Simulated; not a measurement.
# Yb4Sn4Si4, PBE: a self-consistent calculation at fixed positions

Program: an electronic-structure code (development build), plane waves with its own PAW datasets. The cell is disordered. It was generated, and needn't be a real material.

## Input

Lengths are in Å, energies in eV and positions fractional. Keys for the starting density, mixing and convergence are left out.

```yaml
crystal:
  lattice:
    - [6.048292, -0.442444, -1.289356]
    - [1.084875, 5.758453, 0.151659]
    - [0.705808, -0.028188, 7.651759]
  atoms:
    - { symbol: Yb, position: [0.483626, 0.89438, 0.801714] }
    - { symbol: Yb, position: [0.453765, 0.469111, 0.083488] }
    - { symbol: Yb, position: [0.791928, 0.091619, 0.526847] }
    - { symbol: Yb, position: [0.605335, 0.604978, 0.472675] }
    - { symbol: Sn, position: [0.896284, 0.680828, 0.194333] }
    - { symbol: Sn, position: [0.020252, 0.208704, 0.149185] }
    - { symbol: Sn, position: [0.192151, 0.890264, 0.40903] }
    - { symbol: Sn, position: [0.791055, 0.429355, 0.836524] }
    - { symbol: Si, position: [0.093539, 0.79435, 0.9381] }
    - { symbol: Si, position: [0.026014, 0.658834, 0.650035] }
    - { symbol: Si, position: [0.172893, 0.250175, 0.853006] }
    - { symbol: Si, position: [0.565659, 0.989609, 0.160686] }
kpoints:
  mp_grid: { grid: [3, 3, 3], shift: [0.0, 0.0, 0.5] }
magnetization:
  spin_polarized: false
scf:
  occupations: { method: fermi_dirac }
  lower_state_search: "off"
hamiltonian:
  pseudopotentials: { kind: paw }
  xc: pbe
basis:
  ecutwfc: 420
```

## Result

- Free energy: -81817.2763 eV per cell, -6818.1064 eV per atom (its zero depends on the PAW datasets)
- Energy extrapolated to zero smearing: -81817.0926 eV per cell
- Valence electrons: 168
- k-points at the start of the run: 14
- Spin: not polarised

Electrons near each atom are the smooth valence density's integral over a sphere (radii in Å: Yb 1.40, Sn 1.40, Si 1.40). The spheres may overlap, only waves up to 11 Å⁻¹ are summed, and the values aren't ionic charges.

| Atom | Electrons |
|---|---|
| Yb 1 | 22.17 |
| Yb 2 | 22.19 |
| Yb 3 | 22.16 |
| Yb 4 | 22.26 |
| Sn 5 | 12.53 |
| Sn 6 | 12.42 |
| Sn 7 | 12.50 |
| Sn 8 | 12.59 |
| Si 9 | 3.38 |
| Si 10 | 3.43 |
| Si 11 | 3.39 |
| Si 12 | 3.23 |

Long-wave Fourier components of the smooth valence density, as its integral over the cell times exp(-iG·r), in electrons:

| h k l | d, Å | Re | Im |
|---|---|---|---|
| 0 0 1 | 7.621 | -4.91 | -4.41 |
| 1 0 0 | 6.120 | -20.5 | 28.1 |
| 0 1 0 | 5.821 | -4.43 | 14.7 |
| 1 0 -1 | 5.084 | 3.01 | -6.59 |
| 0 1 1 | 4.747 | -24.1 | 4.13 |
| 0 1 -1 | 4.514 | -20.5 | -28.6 |
| 1 0 1 | 4.510 | -13.3 | -39.6 |
| 1 1 0 | 4.472 | 22.6 | -28.5 |
| 1 -1 0 | 4.003 | 10.2 | 10.6 |
| 1 1 -1 | 3.942 | -30.0 | 19.1 |
| 0 0 2 | 3.811 | 18.2 | -3.15 |
| 1 1 1 | 3.777 | -3.72 | -11.3 |
| 1 -1 -1 | 3.725 | 10.5 | 28.4 |
| 1 0 -2 | 3.428 | -13.8 | 22.3 |

This state isn't known to be the ground state.
